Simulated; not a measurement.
# Tb4Zn4P6, PBE: a self-consistent calculation at fixed positions

Program: an electronic-structure code (development build), plane waves with its own PAW datasets. The cell is a known structure type with other elements put in, then strained and with its atoms displaced. It was generated, and needn't be a real material.

## Input

Lengths are in Å, energies in eV and positions fractional. Keys for the starting density, mixing and convergence are left out.

```yaml
crystal:
  lattice:
    - [0.044225, 3.970841, 0.073089]
    - [7.744832, -1.901554, 0.100066]
    - [-1.063882, 1.811299, -8.961963]
  atoms:
    - { symbol: Tb, position: [0.337439, 0.883995, 0.32557] }
    - { symbol: Tb, position: [0.743068, 0.128322, 0.664148] }
    - { symbol: Tb, position: [0.372088, 0.7252, 0.94135] }
    - { symbol: Tb, position: [0.580456, 0.268322, 0.054152] }
    - { symbol: Zn, position: [0.039894, 0.757445, 0.698802] }
    - { symbol: Zn, position: [0.964516, 0.204591, 0.301819] }
    - { symbol: Zn, position: [0.417982, 0.51156, 0.671135] }
    - { symbol: Zn, position: [0.597025, 0.508956, 0.342202] }
    - { symbol: P, position: [0.08286, 0.040306, 0.906918] }
    - { symbol: P, position: [0.957146, 0.998309, 0.093324] }
    - { symbol: P, position: [0.114961, 0.525435, 0.233226] }
    - { symbol: P, position: [0.829642, 0.505246, 0.782503] }
    - { symbol: P, position: [0.356615, 0.203528, 0.456114] }
    - { symbol: P, position: [0.587735, 0.793708, 0.568097] }
kpoints:
  mp_grid: { grid: [5, 3, 2], shift: [0.0, 0.5, 0.5] }
magnetization:
  spin_polarized: false
scf:
  occupations: { method: fermi_dirac }
  lower_state_search: "off"
hamiltonian:
  pseudopotentials: { kind: paw }
  xc: pbe
basis:
  ecutwfc: 420
```

## Result

- Free energy: -57572.5031 eV per cell, -4112.3217 eV per atom (its zero depends on the PAW datasets)
- Energy extrapolated to zero smearing: -57570.8710 eV per cell
- Valence electrons: 154
- k-points at the start of the run: 15
- Spin: not polarised

Electrons near each atom are the smooth valence density's integral over a sphere (radii in Å: Tb 1.40, Zn 1.40, P 1.39). The spheres may overlap, only waves up to 11 Å⁻¹ are summed, and the values aren't ionic charges.

| Atom | Electrons |
|---|---|
| Tb 1 | 16.96 |
| Tb 2 | 16.95 |
| Tb 3 | 16.94 |
| Tb 4 | 16.94 |
| Zn 5 | 11.74 |
| Zn 6 | 11.57 |
| Zn 7 | 11.71 |
| Zn 8 | 11.55 |
| P 9 | 5.29 |
| P 10 | 5.36 |
| P 11 | 4.78 |
| P 12 | 5.00 |
| P 13 | 4.67 |
| P 14 | 4.73 |

Long-wave Fourier components of the smooth valence density, as its integral over the cell times exp(-iG·r), in electrons:

| h k l | d, Å | Re | Im |
|---|---|---|---|
| 0 0 1 | 8.974 | -2.47 | 0.98 |
| 0 1 0 | 7.694 | 3.84 | 0.64 |
| 0 1 -1 | 6.280 | 10.7 | 3.75 |
| 0 1 1 | 5.482 | -15.4 | -4.57 |
| 0 0 2 | 4.487 | -17.4 | 0.36 |
| 0 1 -2 | 4.129 | 21.3 | -2.88 |
| 0 2 0 | 3.847 | -18.0 | -10.4 |
| 1 0 0 | 3.827 | -22.4 | -1.50 |
| 1 -1 0 | 3.743 | -18.2 | 3.13 |
| 1 -1 1 | 3.742 | -14.7 | -4.63 |
| 0 2 -1 | 3.725 | -39.4 | 4.91 |
| 1 0 1 | 3.720 | -13.4 | -0.58 |
| 0 1 2 | 3.664 | -16.5 | -3.98 |
| 0 2 1 | 3.373 | -0.77 | -1.93 |

This state isn't known to be the ground state.
